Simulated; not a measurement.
# SrN8Si5, r2SCAN: a self-consistent calculation at fixed positions

Program: an electronic-structure code (development build), plane waves with its own PAW datasets. The cell is a crystal's, with a point defect. It was generated, and needn't be a real material.

## Input

Lengths are in Å, energies in eV and positions fractional. Keys for the starting density, mixing and convergence are left out.

```yaml
crystal:
  lattice:
    - [-0.031115, -0.006885, 4.898289]
    - [3.713541, -4.5077, 2.43033]
    - [3.804239, 4.558242, -2.481238]
  atoms:
    - { symbol: Sr, position: [0.632051, 0.532434, 0.491219] }
    - { symbol: "N", position: [0.109799, 0.20625, 0.804919] }
    - { symbol: "N", position: [0.456706, 0.831363, 0.177499] }
    - { symbol: "N", position: [0.02697, 0.949293, 0.38382] }
    - { symbol: "N", position: [0.611387, 0.026294, 0.643243] }
    - { symbol: "N", position: [0.989531, 0.624197, 0.04843] }
    - { symbol: "N", position: [0.629126, 0.378837, 0.001585] }
    - { symbol: Si, position: [0.548321, 0.086264, 0.850477] }
    - { symbol: Si, position: [0.324754, 0.04578, 0.402877] }
    - { symbol: Si, position: [0.963571, 0.017842, 0.654081] }
    - { symbol: Si, position: [0.274639, 0.619371, 0.946045] }
    - { symbol: Si, position: [0.97761, 0.366081, 0.02776] }
    - { symbol: "N", position: [0.181986, 0.723751, 0.706993] }
    - { symbol: "N", position: [0.238779, 0.31452, 0.309104] }
kpoints:
  mp_grid: { grid: [4, 3, 3], shift: [0.5, 0.5, 0.5] }
magnetization:
  spin_polarized: false
scf:
  occupations: { method: fermi_dirac }
  lower_state_search: "off"
hamiltonian:
  pseudopotentials: { kind: paw }
  xc: r2scan
basis:
  ecutwfc: 500
```

## Result

- Free energy: -9830.6577 eV per cell, -702.1898 eV per atom (its zero depends on the PAW datasets)
- Energy extrapolated to zero smearing: -9830.5402 eV per cell
- Valence electrons: 70
- k-points at the start of the run: 18
- Spin: not polarised

Electrons near each atom are the smooth valence density's integral over a sphere (radii in Å: Sr 1.40, N 1.02, Si 1.40). The spheres may overlap, only waves up to 11 Å⁻¹ are summed, and the values aren't ionic charges.

| Atom | Electrons |
|---|---|
| Sr 1 | 8.01 |
| N 2 | 5.50 |
| N 3 | 4.85 |
| N 4 | 4.97 |
| N 5 | 5.81 |
| N 6 | 5.09 |
| N 7 | 5.27 |
| Si 8 | 5.41 |
| Si 9 | 5.70 |
| Si 10 | 6.43 |
| Si 11 | 5.29 |
| Si 12 | 6.45 |
| N 13 | 5.06 |
| N 14 | 4.97 |

Long-wave Fourier components of the smooth valence density, as its integral over the cell times exp(-iG·r), in electrons:

| h k l | d, Å | Re | Im |
|---|---|---|---|
| 0 0 1 | 5.823 | -1.31 | 2.03 |
| 0 1 0 | 5.747 | -0.60 | -0.20 |
| 0 1 -1 | 4.529 | -9.51 | -5.31 |
| 1 1 -1 | 4.313 | 0.94 | -1.75 |
| 1 0 0 | 4.303 | 0.12 | -4.38 |
| 1 0 -1 | 4.128 | 5.09 | -3.20 |
| 1 1 0 | 4.079 | 2.24 | -3.28 |
| 0 1 1 | 3.758 | -5.28 | 1.76 |
| 1 1 -2 | 3.066 | 2.83 | -3.67 |
| 1 0 1 | 3.039 | 0.91 | 0.98 |
| 1 -1 0 | 3.037 | 0.09 | -3.05 |
| 1 2 -1 | 3.024 | 2.28 | -0.84 |
| 0 0 2 | 2.911 | 1.11 | -0.44 |
| 0 2 0 | 2.874 | 1.83 | 0.17 |

This state isn't known to be the ground state.
